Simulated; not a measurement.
# O4In2Ni2Bi2, PBE +U: a self-consistent calculation at fixed positions

Program: an electronic-structure code (development build), plane waves with its own PAW datasets. The cell is a known structure type with other elements put in, at an estimated volume. It was generated, and needn't be a real material.

## Input

Lengths are in Å, energies in eV and positions fractional. Keys for the starting density, mixing and convergence are left out.

```yaml
crystal:
  lattice:
    - [7.30478477, 0.0, 0.0]
    - [0.0, 3.98529376, 0.0]
    - [-1.16588912, 0.0, 5.71569148]
  atoms:
    - { symbol: O, position: [0.864, 0.25, 0.513] }
    - { symbol: O, position: [0.136, 0.75, 0.487] }
    - { symbol: O, position: [0.4, 0.25, 0.555] }
    - { symbol: O, position: [0.6, 0.75, 0.445] }
    - { symbol: In, position: [0.8182, 0.75, 0.036] }
    - { symbol: In, position: [0.1818, 0.25, 0.964] }
    - { symbol: Ni, position: [0.9092, 0.75, 0.6637] }
    - { symbol: Ni, position: [0.0908, 0.25, 0.3363] }
    - { symbol: Bi, position: [0.5954, 0.25, 0.3101] }
    - { symbol: Bi, position: [0.4046, 0.75, 0.6899] }
kpoints:
  mp_grid: { grid: [3, 5, 3], shift: [0.5, 0.5, 0.5] }
magnetization:
  spin_polarized: true
  magnetic_field: -239.33
scf:
  occupations: { method: fermi_dirac }
hamiltonian:
  pseudopotentials: { kind: paw }
  xc: pbe
  hubbard:
    projectors: all-electron-ortho-atomic
    sites: [{ species: Ni, l: d, u_eff: 2.08 }]
basis:
  ecutwfc: 420
```

## Result

- Free energy: -49929.5178 eV per cell, -4992.9518 eV per atom (its zero depends on the PAW datasets)
- Energy extrapolated to zero smearing: -49929.4531 eV per cell
- Valence electrons: 116
- k-points at the start of the run: 15
- Spin: collinear
- Total spin moment of the cell: about -2.2 μB

Electrons near each atom are the smooth valence density's integral over a sphere (radii in Å: O 0.95, In 1.40, Ni 1.38, Bi 1.40). The spheres may overlap, only waves up to 11 Å⁻¹ are summed, and the values aren't ionic charges. The spin moments are the program's own, from other spheres that don't overlap.

| Atom | Electrons | Spin moment, μB |
|---|---|---|
| O 1 | 5.64 | -0.07 |
| O 2 | 5.64 | -0.07 |
| O 3 | 5.74 | -0.03 |
| O 4 | 5.74 | -0.03 |
| In 5 | 11.48 | 0.00 |
| In 6 | 11.48 | 0.00 |
| Ni 7 | 17.45 | -0.94 |
| Ni 8 | 17.45 | -0.94 |
| Bi 9 | 13.03 | 0.00 |
| Bi 10 | 13.03 | 0.00 |

Long-wave Fourier components of the smooth valence density, as its integral over the cell times exp(-iG·r), in electrons:

| h k l | d, Å | Re | Im |
|---|---|---|---|
| 1 0 0 | 7.157 | 15.0 | 0.00 |
| 0 0 1 | 5.716 | -26.2 | 0.00 |
| 1 0 -1 | 4.978 | -0.26 | 0.00 |
| 1 0 1 | 4.086 | 3.43 | 0.00 |
| 2 0 0 | 3.579 | 9.30 | 0.00 |
| 1 1 0 | 3.482 | -19.3 | 0.00 |
| 1 -1 0 | 3.482 | 19.3 | 0.00 |
| 2 0 -1 | 3.349 | 18.1 | 0.00 |
| 0 1 1 | 3.269 | -32.6 | 0.00 |
| 0 1 -1 | 3.269 | 32.6 | 0.00 |
| 1 1 -1 | 3.111 | -3.24 | 0.00 |
| 1 -1 -1 | 3.111 | 3.24 | 0.00 |
| 1 0 -2 | 2.858 | -6.30 | 0.00 |
| 0 0 2 | 2.858 | 4.75 | 0.00 |

This state isn't known to be the ground state.
